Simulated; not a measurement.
# Ti2Pr2Ge2, PBE: a self-consistent calculation at fixed positions

Program: an electronic-structure code (development build), plane waves with its own PAW datasets. The cell is strained, with displaced atoms. It was generated, and needn't be a real material.

## Input

Lengths are in Å, energies in eV and positions fractional. Keys for the starting density, mixing and convergence are left out.

```yaml
crystal:
  lattice:
    - [4.168041, -0.028886, 0.052752]
    - [-0.028886, 4.012554, -0.00128]
    - [0.100865, -0.002447, 7.85179]
  atoms:
    - { symbol: Ti, position: [0.718391, 0.284796, 0.020044] }
    - { symbol: Ti, position: [0.259523, 0.738433, 0.964386] }
    - { symbol: Pr, position: [0.270754, 0.21692, 0.664628] }
    - { symbol: Pr, position: [0.694792, 0.689698, 0.365889] }
    - { symbol: Ge, position: [0.199776, 0.259902, 0.253556] }
    - { symbol: Ge, position: [0.769955, 0.780833, 0.775872] }
kpoints:
  mp_grid: { grid: [4, 5, 3], shift: [0.0, 0.0, 0.5] }
magnetization:
  spin_polarized: false
scf:
  occupations: { method: fermi_dirac }
  lower_state_search: "off"
hamiltonian:
  pseudopotentials: { kind: paw }
  xc: pbe
basis:
  ecutwfc: 420
```

## Result

- Free energy: -27460.2762 eV per cell, -4576.7127 eV per atom (its zero depends on the PAW datasets)
- Energy extrapolated to zero smearing: -27459.8289 eV per cell
- Valence electrons: 78
- k-points at the start of the run: 31
- Spin: not polarised

Electrons near each atom are the smooth valence density's integral over a sphere (radii in Å: Ti 1.40, Pr 1.40, Ge 1.40). The spheres may overlap, only waves up to 11 Å⁻¹ are summed, and the values aren't ionic charges.

| Atom | Electrons |
|---|---|
| Ti 1 | 10.82 |
| Ti 2 | 10.95 |
| Pr 3 | 10.53 |
| Pr 4 | 10.49 |
| Ge 5 | 13.07 |
| Ge 6 | 13.26 |

Long-wave Fourier components of the smooth valence density, as its integral over the cell times exp(-iG·r), in electrons:

| h k l | d, Å | Re | Im |
|---|---|---|---|
| 0 0 1 | 7.850 | 10.3 | 2.18 |
| 1 0 0 | 4.167 | -1.19 | -0.14 |
| 0 1 0 | 4.012 | -2.40 | -0.39 |
| 0 0 2 | 3.925 | -9.95 | 6.61 |
| 1 0 1 | 3.720 | -6.59 | 0.20 |
| 1 0 -1 | 3.642 | 6.80 | 2.00 |
| 0 1 -1 | 3.573 | 12.1 | -4.88 |
| 0 1 1 | 3.572 | -14.2 | 7.15 |
| 1 -1 0 | 2.911 | 15.2 | 0.33 |
| 1 0 2 | 2.894 | -12.5 | 1.86 |
| 1 1 0 | 2.870 | -13.2 | -3.27 |
| 1 0 -2 | 2.821 | 1.77 | 2.76 |
| 0 1 -2 | 2.806 | 12.7 | 4.25 |
| 0 1 2 | 2.805 | -19.3 | 0.00 |

This state isn't known to be the ground state.
